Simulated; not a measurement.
# Cr3Yb, PBEsol: a self-consistent calculation at fixed positions

Program: an electronic-structure code (development build), plane waves with its own PAW datasets. The cell is a known structure type with other elements put in, at an estimated volume. It was generated, and needn't be a real material.

## Input

Lengths are in Å, energies in eV and positions fractional. Keys for the starting density, mixing and convergence are left out.

```yaml
crystal:
  lattice:
    - [3.923506, 0.0, 0.0]
    - [0.0, 3.923506, 0.0]
    - [0.0, 0.0, 3.923506]
  atoms:
    - { symbol: Cr, position: [0.0, 0.5, 0.5], spin: 2.2, spin_axis: [0.92551, -0.01998, -0.37819] }
    - { symbol: Cr, position: [0.5, 0.0, 0.5], spin: 2.2, spin_axis: [-0.76555, -0.36135, -0.53231] }
    - { symbol: Cr, position: [0.5, 0.5, 0.0], spin: 2.2, spin_axis: [-0.15996, 0.38133, 0.9105] }
    - { symbol: Yb, position: [0.0, 0.0, 0.0] }
kpoints:
  mp_grid: { grid: [5, 5, 5], shift: [0.0, 0.0, 0.0] }
magnetization:
  noncollinear: true
  spin_orbit: false
scf:
  occupations: { method: methfessel_paxton, width: 0.0813 }
hamiltonian:
  pseudopotentials: { kind: paw }
  xc: pbesol
basis:
  ecutwfc: 420
```

## Result

The moments were held by a constraint that the input above leaves out: spin_locking {"lock_directions": true}.

- Free energy: -23720.5253 eV per cell, -5930.1313 eV per atom (its zero depends on the PAW datasets)
- Energy extrapolated to zero smearing: -23720.5239 eV per cell
- Valence electrons: 66
- k-points at the start of the run: 27
- Spin: spinor wavefunctions
- Total spin moment of the cell: about (0.0, 0.0, 0.0) μB

Electrons near each atom are the smooth valence density's integral over a sphere (radii in Å: Cr 1.40, Yb 1.40). The spheres may overlap, only waves up to 11 Å⁻¹ are summed, and the values aren't ionic charges. The spin moments are the program's own, under a smooth weight round each atom that overlaps its neighbours', so an atom can show some of a neighbour's spin and they needn't add up to the total.

| Atom | Electrons | Spin moment (x, y, z), μB |
|---|---|---|
| Cr 1 | 13.45 | 2.23, -0.05, -0.91 |
| Cr 2 | 13.45 | -1.84, -0.87, -1.28 |
| Cr 3 | 13.45 | -0.39, 0.92, 2.19 |
| Yb 4 | 22.58 | 0.00, 0.00, 0.00 |

Long-wave Fourier components of the smooth valence density, as its integral over the cell times exp(-iG·r), in electrons:

| h k l | d, Å | Re | Im |
|---|---|---|---|
| 0 0 1 | 3.924 | 7.93 | 0.00 |
| 0 1 0 | 3.924 | 7.93 | 0.00 |
| 1 0 0 | 3.924 | 7.93 | 0.00 |
| 0 1 1 | 2.774 | 6.75 | 0.00 |
| 0 1 -1 | 2.774 | 6.75 | 0.00 |
| 1 0 1 | 2.774 | 6.75 | 0.00 |
| 1 0 -1 | 2.774 | 6.75 | 0.00 |
| 1 1 0 | 2.774 | 6.75 | 0.00 |
| 1 -1 0 | 2.774 | 6.75 | 0.00 |
| 1 1 1 | 2.265 | 35.7 | 0.00 |
| 1 1 -1 | 2.265 | 35.7 | 0.00 |
| 1 -1 1 | 2.265 | 35.7 | 0.00 |
| 1 -1 -1 | 2.265 | 35.7 | 0.00 |
| 0 0 2 | 1.962 | 30.9 | 0.00 |
